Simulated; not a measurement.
# F6CoSnHoInAg2, PBE: a self-consistent calculation at fixed positions

Program: an electronic-structure code (development build), plane waves with its own PAW datasets. The cell is a stack of two films. It was generated, and needn't be a real material.

## Input

Lengths are in Å, energies in eV and positions fractional. Keys for the starting density, mixing and convergence are left out.

```yaml
crystal:
  lattice:
    - [5.032387, 0.012932, 0.002808]
    - [2.504994, -4.386946, 0.005714]
    - [0.005398, -0.009567, 9.727635]
  atoms:
    - { symbol: F, position: [0.481693, 0.632604, 0.06409] }
    - { symbol: F, position: [0.691605, 0.009525, 0.066832] }
    - { symbol: F, position: [0.067142, 0.423642, 0.063524] }
    - { symbol: F, position: [0.676931, 0.406812, 0.318543] }
    - { symbol: F, position: [0.464714, 0.023964, 0.324014] }
    - { symbol: F, position: [0.077904, 0.62168, 0.319098] }
    - { symbol: Co, position: [0.085204, 0.014109, 0.192188] }
    - { symbol: Sn, position: [0.743892, 0.684226, 0.446925] }
    - { symbol: Ho, position: [0.117415, 0.296921, 0.702058] }
    - { symbol: In, position: [0.777364, 0.977854, 0.896784] }
    - { symbol: Ag, position: [0.441339, 0.641943, 0.799989] }
    - { symbol: Ag, position: [0.782138, 0.972054, 0.6101] }
kpoints:
  mp_grid: { grid: [4, 4, 2], shift: [0.5, 0.5, 0.5] }
magnetization:
  spin_polarized: false
scf:
  occupations: { method: fermi_dirac }
  lower_state_search: "off"
hamiltonian:
  pseudopotentials: { kind: paw }
  xc: pbe
basis:
  ecutwfc: 420
```

## Result

- Free energy: -48088.6842 eV per cell, -4007.3904 eV per atom (its zero depends on the PAW datasets)
- Energy extrapolated to zero smearing: -48088.1489 eV per cell
- Valence electrons: 145
- k-points at the start of the run: 16
- Spin: not polarised

Electrons near each atom are the smooth valence density's integral over a sphere (radii in Å: F 0.96, Co 1.39, Sn 1.40, Ho 1.40, In 1.40, Ag 1.40). The spheres may overlap, only waves up to 11 Å⁻¹ are summed, and the values aren't ionic charges.

| Atom | Electrons |
|---|---|
| F 1 | 6.55 |
| F 2 | 6.83 |
| F 3 | 6.55 |
| F 4 | 6.66 |
| F 5 | 6.68 |
| F 6 | 6.68 |
| Co 7 | 15.60 |
| Sn 8 | 12.77 |
| Ho 9 | 18.95 |
| In 10 | 12.14 |
| Ag 11 | 18.01 |
| Ag 12 | 18.36 |

Long-wave Fourier components of the smooth valence density, as its integral over the cell times exp(-iG·r), in electrons:

| h k l | d, Å | Re | Im |
|---|---|---|---|
| 0 0 1 | 9.728 | -0.91 | 8.69 |
| 0 0 2 | 4.864 | -23.0 | -8.85 |
| 0 1 0 | 4.393 | 13.0 | 9.85 |
| 1 0 0 | 4.377 | 8.25 | 14.9 |
| 1 1 0 | 4.357 | -4.00 | -0.08 |
| 0 1 1 | 4.007 | 4.26 | -6.15 |
| 0 1 -1 | 4.001 | -2.16 | 4.90 |
| 1 0 -1 | 3.991 | -4.36 | -6.58 |
| 1 0 1 | 3.991 | -5.92 | -18.8 |
| 1 1 1 | 3.979 | 12.1 | -6.90 |
| 1 1 -1 | 3.974 | 24.9 | 1.60 |
| 0 1 2 | 3.263 | -14.9 | -6.76 |
| 0 1 -2 | 3.257 | 19.4 | 29.9 |
| 1 0 -2 | 3.253 | -0.22 | 51.4 |

This state isn't known to be the ground state.
